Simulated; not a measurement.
# Ag8Te4, r2SCAN: a self-consistent calculation at fixed positions

Program: an electronic-structure code (development build), plane waves with its own PAW datasets. The cell is a crystal's, with a point defect. It was generated, and needn't be a real material.

## Input

Lengths are in Å, energies in eV and positions fractional. Keys for the starting density, mixing and convergence are left out.

```yaml
crystal:
  lattice:
    - [8.271157, 0.002281, -0.001316]
    - [0.001263, 4.577049, -0.000529]
    - [3.236536, 1.0e-05, 7.651699]
  atoms:
    - { symbol: Ag, position: [0.640633, 0.183891, 0.335008] }
    - { symbol: Ag, position: [0.87285, 0.667734, 0.109415] }
    - { symbol: Te, position: [0.333632, 0.867872, 0.637109] }
    - { symbol: Ag, position: [0.140098, 0.330854, 0.874665] }
    - { symbol: Ag, position: [0.363521, 0.866233, 0.969268] }
    - { symbol: Ag, position: [0.18619, 0.344543, 0.498969] }
    - { symbol: Ag, position: [0.660939, 0.129634, 0.025369] }
    - { symbol: Ag, position: [0.845359, 0.660172, 0.506465] }
    - { symbol: Te, position: [0.031994, 0.155298, 0.257467] }
    - { symbol: Te, position: [0.455012, 0.633404, 0.249402] }
    - { symbol: Te, position: [0.974483, 0.850802, 0.759584] }
    - { symbol: Ag, position: [0.536512, 0.343096, 0.705569] }
kpoints:
  mp_grid: { grid: [3, 4, 3], shift: [0.0, 0.0, 0.5] }
magnetization:
  spin_polarized: false
scf:
  occupations: { method: fermi_dirac }
  lower_state_search: "off"
hamiltonian:
  pseudopotentials: { kind: paw }
  xc: r2scan
basis:
  ecutwfc: 500
```

## Result

- Free energy: -88808.3768 eV per cell, -7400.6981 eV per atom (its zero depends on the PAW datasets)
- Energy extrapolated to zero smearing: -88808.3253 eV per cell
- Valence electrons: 216
- k-points at the start of the run: 19
- Spin: not polarised

Electrons near each atom are the smooth valence density's integral over a sphere (radii in Å: Ag 1.40, Te 1.40). The spheres may overlap, only waves up to 11 Å⁻¹ are summed, and the values aren't ionic charges.

| Atom | Electrons |
|---|---|
| Ag 1 | 18.05 |
| Ag 2 | 17.98 |
| Te 3 | 14.15 |
| Ag 4 | 18.01 |
| Ag 5 | 17.95 |
| Ag 6 | 18.03 |
| Ag 7 | 18.02 |
| Ag 8 | 17.93 |
| Te 9 | 14.05 |
| Te 10 | 14.12 |
| Te 11 | 14.16 |
| Ag 12 | 17.95 |

Long-wave Fourier components of the smooth valence density, as the integral over the cell of the density times exp(-iG·r), in electrons:

| h k l | d, Å | Re | Im |
|---|---|---|---|
| 0 0 1 | 7.652 | 2.56 | 0.72 |
| 1 0 0 | 7.618 | -1.63 | -0.43 |
| 1 0 1 | 6.909 | 24.9 | 5.02 |
| 1 0 -1 | 4.580 | -31.0 | 2.21 |
| 0 1 0 | 4.577 | 0.59 | -9.03 |
| 1 0 2 | 4.123 | 19.3 | 4.27 |
| 2 0 1 | 4.107 | 5.14 | 2.70 |
| 0 1 -1 | 3.928 | 22.9 | 6.25 |
| 0 1 1 | 3.928 | 16.0 | 7.01 |
| 1 1 0 | 3.924 | -12.4 | 10.1 |
| 1 -1 0 | 3.922 | -4.81 | -8.95 |
| 0 0 2 | 3.826 | 4.57 | -3.54 |
| 1 1 1 | 3.816 | -2.33 | -7.60 |
| 1 -1 1 | 3.815 | -2.26 | 13.6 |

This state isn't known to be the ground state.
